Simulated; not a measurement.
# Ir2P6, PBE: a self-consistent calculation at fixed positions

Program: an electronic-structure code (development build), plane waves with its own PAW datasets. The cell is a known structure type with other elements put in, then strained and with its atoms displaced. It was generated, and needn't be a real material.

## Input

Lengths are in Å, energies in eV and positions fractional. Keys for the starting density, mixing and convergence are left out.

```yaml
crystal:
  lattice:
    - [-0.041633, -3.144665, 4.602864]
    - [2.565525, -1.741929, -4.557443]
    - [3.601069, 1.778202, 4.526768]
  atoms:
    - { symbol: Ir, position: [0.980409, 0.988509, 0.034568] }
    - { symbol: Ir, position: [0.488939, 0.476024, 0.52028] }
    - { symbol: P, position: [0.396849, 0.845642, 0.727704] }
    - { symbol: P, position: [0.105567, 0.235742, 0.746059] }
    - { symbol: P, position: [0.758841, 0.605284, 0.745549] }
    - { symbol: P, position: [0.571498, 0.094797, 0.258168] }
    - { symbol: P, position: [0.913946, 0.732435, 0.263238] }
    - { symbol: P, position: [0.251965, 0.436445, 0.27074] }
kpoints:
  mp_grid: { grid: [4, 4, 4], shift: [0.0, 0.0, 0.0] }
magnetization:
  spin_polarized: false
scf:
  occupations: { method: fermi_dirac }
  lower_state_search: "off"
hamiltonian:
  pseudopotentials: { kind: paw }
  xc: pbe
basis:
  ecutwfc: 420
```

## Result

- Free energy: -28399.4299 eV per cell, -3549.9287 eV per atom (its zero depends on the PAW datasets)
- Energy extrapolated to zero smearing: -28399.3462 eV per cell
- Valence electrons: 64
- k-points at the start of the run: 36
- Spin: not polarised

Electrons near each atom are the smooth valence density's integral over a sphere (radii in Å: Ir 1.40, P 1.39). The spheres may overlap, only waves up to 11 Å⁻¹ are summed, and the values aren't ionic charges.

| Atom | Electrons |
|---|---|
| Ir 1 | 16.63 |
| Ir 2 | 17.42 |
| P 3 | 4.87 |
| P 4 | 4.99 |
| P 5 | 4.89 |
| P 6 | 4.83 |
| P 7 | 4.79 |
| P 8 | 4.56 |

Long-wave Fourier components of the smooth valence density, as its integral over the cell times exp(-iG·r), in electrons:

| h k l | d, Å | Re | Im |
|---|---|---|---|
| 0 0 1 | 5.213 | -1.81 | -1.28 |
| 1 0 0 | 4.593 | -0.07 | -0.14 |
| 0 1 0 | 4.574 | -0.90 | 0.47 |
| 1 -1 1 | 4.565 | -0.80 | 1.81 |
| 1 -1 0 | 4.147 | 25.5 | -0.09 |
| 1 0 1 | 4.090 | 25.6 | -1.23 |
| 0 1 -1 | 4.014 | 24.9 | 6.52 |
| 0 1 1 | 3.055 | 19.6 | -1.31 |
| 1 0 -1 | 3.034 | 19.2 | 5.40 |
| 1 -1 2 | 2.996 | 18.4 | -6.67 |
| 2 -1 1 | 2.787 | 14.6 | -1.44 |
| 1 -2 1 | 2.755 | 12.7 | -4.72 |
| 1 1 0 | 2.750 | 14.2 | 3.77 |
| 1 -1 -1 | 2.654 | 0.26 | 1.18 |

This state isn't known to be the ground state.
